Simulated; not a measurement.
# Li4Cl4, r2SCAN: a self-consistent calculation at fixed positions

Program: an electronic-structure code (development build), plane waves with its own PAW datasets. The cell is a known structure type with other elements put in, at an estimated volume, with no exact symmetry. It was generated, and needn't be a real material.

## Input

Lengths are in Å, energies in eV and positions fractional. Keys for the starting density, mixing and convergence are left out.

```yaml
crystal:
  lattice:
    - [-2.52956788, 5.0249323, 2.56978845]
    - [2.54025622, -2.49492838, 5.11518969]
    - [2.56277215, 2.52674309, 0.00464939]
  atoms:
    - { symbol: Li, position: [0.941876, 0.984593, 0.018833] }
    - { symbol: Li, position: [0.018733, 0.528556, 0.447499] }
    - { symbol: Li, position: [0.525901, 0.750573, 0.683177] }
    - { symbol: Li, position: [0.515242, 0.231853, 0.240534] }
    - { symbol: Cl, position: [0.177174, 0.369579, 0.910902] }
    - { symbol: Cl, position: [0.243038, 0.845053, 0.427133] }
    - { symbol: Cl, position: [0.770152, 0.138176, 0.611191] }
    - { symbol: Cl, position: [0.764051, 0.6233, 0.119195] }
kpoints:
  mp_grid: { grid: [3, 3, 5], shift: [0.0, 0.0, 0.5] }
magnetization:
  spin_polarized: false
scf:
  occupations: { method: cold, width: 0.0709 }
  lower_state_search: "off"
hamiltonian:
  pseudopotentials: { kind: paw }
  xc: r2scan
basis:
  ecutwfc: 500
```

## Result

- Free energy: -5170.2965 eV per cell, -646.2871 eV per atom (its zero depends on the PAW datasets)
- Energy extrapolated to zero smearing: -5170.2965 eV per cell
- Valence electrons: 40
- k-points at the start of the run: 23
- Spin: not polarised

Electrons near each atom are the smooth valence density's integral over a sphere (radii in Å: Li 1.40, Cl 1.28). The spheres may overlap, only waves up to 11 Å⁻¹ are summed, and the values aren't ionic charges.

| Atom | Electrons |
|---|---|
| Li 1 | 2.90 |
| Li 2 | 3.19 |
| Li 3 | 2.71 |
| Li 4 | 2.52 |
| Cl 5 | 6.30 |
| Cl 6 | 6.30 |
| Cl 7 | 6.32 |
| Cl 8 | 6.32 |

Long-wave Fourier components of the smooth valence density, as its integral over the cell times exp(-iG·r), in electrons:

| h k l | d, Å | Re | Im |
|---|---|---|---|
| 0 1 0 | 6.152 | -0.84 | 0.92 |
| 1 0 0 | 5.861 | 4.09 | 1.64 |
| 1 -1 0 | 4.630 | -2.83 | 2.16 |
| 1 1 0 | 3.940 | -0.70 | -0.05 |
| 0 0 1 | 3.450 | -0.96 | -0.82 |
| 1 0 1 | 3.430 | 2.17 | 1.54 |
| 0 1 1 | 3.083 | -1.16 | -0.73 |
| 0 2 0 | 3.076 | -2.19 | -0.93 |
| 1 -1 1 | 3.047 | 0.87 | 0.33 |
| 1 1 1 | 2.948 | -6.67 | 1.29 |
| 0 1 -1 | 2.941 | -6.43 | -3.16 |
| 2 0 0 | 2.931 | -5.71 | -1.76 |
| 1 -2 0 | 2.923 | -6.23 | -0.06 |
| 2 -1 0 | 2.828 | 0.86 | 3.98 |

This state isn't known to be the ground state.
